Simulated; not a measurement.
# Re2Ga2Si2, r2SCAN: a self-consistent calculation at fixed positions

Program: an electronic-structure code (development build), plane waves with its own PAW datasets. The cell is strained, with displaced atoms. It was generated, and needn't be a real material.

## Input

Lengths are in Å, energies in eV and positions fractional. Keys for the starting density, mixing and convergence are left out.

```yaml
crystal:
  lattice:
    - [3.026321, -0.048696, -0.010106]
    - [-0.048696, 3.108938, -0.06927]
    - [-0.025481, -0.174661, 7.770636]
  atoms:
    - { symbol: Re, position: [0.744312, 0.743263, 0.720779] }
    - { symbol: Re, position: [0.243355, 0.284641, 0.27938] }
    - { symbol: Ga, position: [0.240551, 0.226852, 0.917069] }
    - { symbol: Ga, position: [0.744517, 0.703512, 0.072548] }
    - { symbol: Si, position: [0.728747, 0.757822, 0.415942] }
    - { symbol: Si, position: [0.255947, 0.249419, 0.586522] }
kpoints:
  mp_grid: { grid: [6, 6, 3], shift: [0.5, 0.5, 0.0] }
magnetization:
  spin_polarized: false
scf:
  occupations: { method: fermi_dirac }
  lower_state_search: "off"
hamiltonian:
  pseudopotentials: { kind: paw }
  xc: r2scan
basis:
  ecutwfc: 500
```

## Result

- Free energy: -30620.5696 eV per cell, -5103.4283 eV per atom (its zero depends on the PAW datasets)
- Energy extrapolated to zero smearing: -30620.5677 eV per cell
- Valence electrons: 64
- k-points at the start of the run: 54
- Spin: not polarised

Electrons near each atom are the smooth valence density's integral over a sphere (radii in Å: Re 1.40, Ga 1.40, Si 1.40). The spheres may overlap, only waves up to 11 Å⁻¹ are summed, and the values aren't ionic charges.

| Atom | Electrons |
|---|---|
| Re 1 | 14.41 |
| Re 2 | 14.32 |
| Ga 3 | 12.78 |
| Ga 4 | 12.72 |
| Si 5 | 4.64 |
| Si 6 | 4.63 |

Long-wave Fourier components of the smooth valence density, as its integral over the cell times exp(-iG·r), in electrons:

| h k l | d, Å | Re | Im |
|---|---|---|---|
| 0 0 1 | 7.765 | 10.7 | 0.74 |
| 0 0 2 | 3.882 | -6.06 | 0.75 |
| 0 1 0 | 3.105 | -3.57 | -0.08 |
| 1 0 0 | 3.025 | 0.06 | 0.01 |
| 0 1 -1 | 2.929 | 5.71 | -3.21 |
| 0 1 1 | 2.840 | -7.04 | 3.09 |
| 1 0 -1 | 2.826 | 6.46 | 0.44 |
| 1 0 1 | 2.812 | -5.76 | 0.13 |
| 0 0 3 | 2.588 | 9.18 | 0.16 |
| 0 1 -2 | 2.480 | -16.1 | -1.90 |
| 1 0 -2 | 2.395 | -16.8 | 0.10 |
| 1 0 2 | 2.377 | 16.8 | 1.61 |
| 0 1 2 | 2.374 | 17.0 | 2.96 |
| 1 -1 0 | 2.202 | 25.9 | -1.15 |

This state isn't known to be the ground state.
